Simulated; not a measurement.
# F10K4Sb2, BLYP: a self-consistent calculation at fixed positions

Program: an electronic-structure code (development build), plane waves with its own PAW datasets. The cell is a slab in vacuum. It was generated, and needn't be a real material.

## Input

Lengths are in Å, energies in eV and positions fractional. Keys for the starting density, mixing and convergence are left out.

```yaml
crystal:
  lattice:
    - [7.475004, 0.0, 0.0]
    - [-0.031215, 6.437288, 0.0]
    - [0.0, 0.0, 12.799052]
  atoms:
    - { symbol: F, position: [0.831981, 0.030549, 0.07128] }
    - { symbol: F, position: [0.390935, 0.525094, 0.218141] }
    - { symbol: F, position: [0.555607, 0.981202, 0.412441] }
    - { symbol: F, position: [0.035559, 0.475978, 0.310299] }
    - { symbol: F, position: [0.398238, 0.975816, 0.213027] }
    - { symbol: F, position: [0.835698, 0.477388, 0.068148] }
    - { symbol: F, position: [0.03053, 0.031979, 0.312944] }
    - { symbol: F, position: [0.551921, 0.540005, 0.40613] }
    - { symbol: K, position: [0.984323, 0.759714, 0.176951] }
    - { symbol: K, position: [0.247092, 0.251502, 0.108531] }
    - { symbol: K, position: [0.523573, 0.749775, 0.033737] }
    - { symbol: K, position: [0.701253, 0.258091, 0.250655] }
    - { symbol: Sb, position: [0.43979, 0.756926, 0.323133] }
    - { symbol: Sb, position: [0.145679, 0.260634, 0.400962] }
    - { symbol: F, position: [0.687321, 0.759332, 0.256715] }
    - { symbol: F, position: [0.532184, 0.251565, 0.026875] }
kpoints:
  mp_grid: { grid: [3, 3, 1], shift: [0.5, 0.5, 0.0] }
magnetization:
  spin_polarized: false
scf:
  occupations: { method: fermi_dirac }
  lower_state_search: "off"
hamiltonian:
  pseudopotentials: { kind: paw }
  xc: blyp
basis:
  ecutwfc: 420
```

## Result

- Free energy: -27291.6765 eV per cell, -1705.7298 eV per atom (its zero depends on the PAW datasets)
- Energy extrapolated to zero smearing: -27291.4914 eV per cell
- Valence electrons: 136
- k-points at the start of the run: 5
- Spin: not polarised

Electrons near each atom are the smooth valence density's integral over a sphere (radii in Å: F 0.96, K 1.40, Sb 1.40). The spheres may overlap, only waves up to 11 Å⁻¹ are summed, and the values aren't ionic charges.

| Atom | Electrons |
|---|---|
| F 1 | 6.57 |
| F 2 | 6.73 |
| F 3 | 6.69 |
| F 4 | 6.69 |
| F 5 | 6.73 |
| F 6 | 6.56 |
| F 7 | 6.67 |
| F 8 | 6.72 |
| K 9 | 7.90 |
| K 10 | 7.88 |
| K 11 | 7.77 |
| K 12 | 7.80 |
| Sb 13 | 13.45 |
| Sb 14 | 12.93 |
| F 15 | 6.72 |
| F 16 | 6.57 |

Long-wave Fourier components of the smooth valence density, as the integral over the cell of the density times exp(-iG·r), in electrons:

| h k l | d, Å | Re | Im |
|---|---|---|---|
| 0 0 1 | 12.799 | 6.18 | -92.6 |
| 1 0 0 | 7.475 | -19.3 | -0.33 |
| 1 0 1 | 6.455 | -5.05 | 22.3 |
| 1 0 -1 | 6.455 | 2.10 | 4.22 |
| 0 1 0 | 6.437 | 0.12 | -0.28 |
| 0 0 2 | 6.399 | -15.0 | 9.50 |
| 0 1 1 | 5.751 | 6.10 | -0.96 |
| 0 1 -1 | 5.751 | -5.72 | -0.53 |
| 1 -1 0 | 4.889 | 8.66 | 20.0 |
| 1 1 0 | 4.866 | -10.6 | -17.5 |
| 1 0 2 | 4.861 | 5.86 | 0.18 |
| 1 0 -2 | 4.861 | -13.4 | 11.8 |
| 1 -1 1 | 4.568 | 11.6 | -19.3 |
| 1 -1 -1 | 4.568 | -16.8 | -10.9 |

This state isn't known to be the ground state.
